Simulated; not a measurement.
# Cu2Al2Se4, r2SCAN: a self-consistent calculation at fixed positions

Program: an electronic-structure code (development build), plane waves with its own PAW datasets. The cell is a known structure type with other elements put in, at an estimated volume. It was generated, and needn't be a real material.

## Input

Lengths are in Å, energies in eV and positions fractional. Keys for the starting density, mixing and convergence are left out.

```yaml
crystal:
  lattice:
    - [0.0, 5.564568, 0.0]
    - [5.564568, 0.0, 0.0]
    - [2.782284, 2.782284, -5.577072]
  atoms:
    - { symbol: Cu, position: [0.0, 0.0, 0.0] }
    - { symbol: Cu, position: [0.75, 0.25, 0.5] }
    - { symbol: Al, position: [0.5, 0.5, 0.0] }
    - { symbol: Al, position: [0.25, 0.75, 0.5] }
    - { symbol: Se, position: [0.375, 0.3912, 0.75] }
    - { symbol: Se, position: [0.6088, 0.125, 0.25] }
    - { symbol: Se, position: [0.875, 0.8588, 0.75] }
    - { symbol: Se, position: [0.1412, 0.625, 0.25] }
kpoints:
  mp_grid: { grid: [4, 4, 3], shift: [0.5, 0.5, 0.0] }
magnetization:
  spin_polarized: false
scf:
  occupations: { method: fermi_dirac }
  lower_state_search: "off"
hamiltonian:
  pseudopotentials: { kind: paw }
  xc: r2scan
basis:
  ecutwfc: 500
```

## Result

- Free energy: -36261.7051 eV per cell, -4532.7131 eV per atom (its zero depends on the PAW datasets)
- Energy extrapolated to zero smearing: -36261.7051 eV per cell
- Valence electrons: 108
- k-points at the start of the run: 16
- Spin: not polarised

Electrons near each atom are the smooth valence density's integral over a sphere (radii in Å: Cu 1.40, Al 1.40, Se 1.40). The spheres may overlap, only waves up to 11 Å⁻¹ are summed, and the values aren't ionic charges.

| Atom | Electrons |
|---|---|
| Cu 1 | 18.47 |
| Cu 2 | 18.47 |
| Al 3 | 2.31 |
| Al 4 | 2.31 |
| Se 5 | 15.26 |
| Se 6 | 15.26 |
| Se 7 | 15.26 |
| Se 8 | 15.26 |

Long-wave Fourier components of the smooth valence density, as its integral over the cell times exp(-iG·r), in electrons:

| h k l | d, Å | Re | Im |
|---|---|---|---|
| 0 1 0 | 4.979 | 13.6 | -13.6 |
| 0 1 1 | 4.979 | 13.6 | 13.6 |
| 1 0 0 | 4.979 | 13.6 | 13.6 |
| 1 0 1 | 4.979 | 13.6 | -13.6 |
| 1 1 0 | 3.215 | 31.2 | 45.4 |
| 1 1 2 | 3.215 | 31.2 | -45.4 |
| 1 -1 1 | 3.215 | 31.2 | 45.4 |
| 1 -1 -1 | 3.215 | 31.2 | -45.4 |
| 0 1 2 | 3.091 | 16.0 | -16.0 |
| 0 1 -1 | 3.091 | 16.0 | 16.0 |
| 1 0 2 | 3.091 | 16.0 | 16.0 |
| 1 0 -1 | 3.091 | 16.0 | -16.0 |
| 0 0 2 | 2.788 | -12.7 | 0.00 |
| 0 2 1 | 2.782 | -12.2 | 0.00 |

This state isn't known to be the ground state.
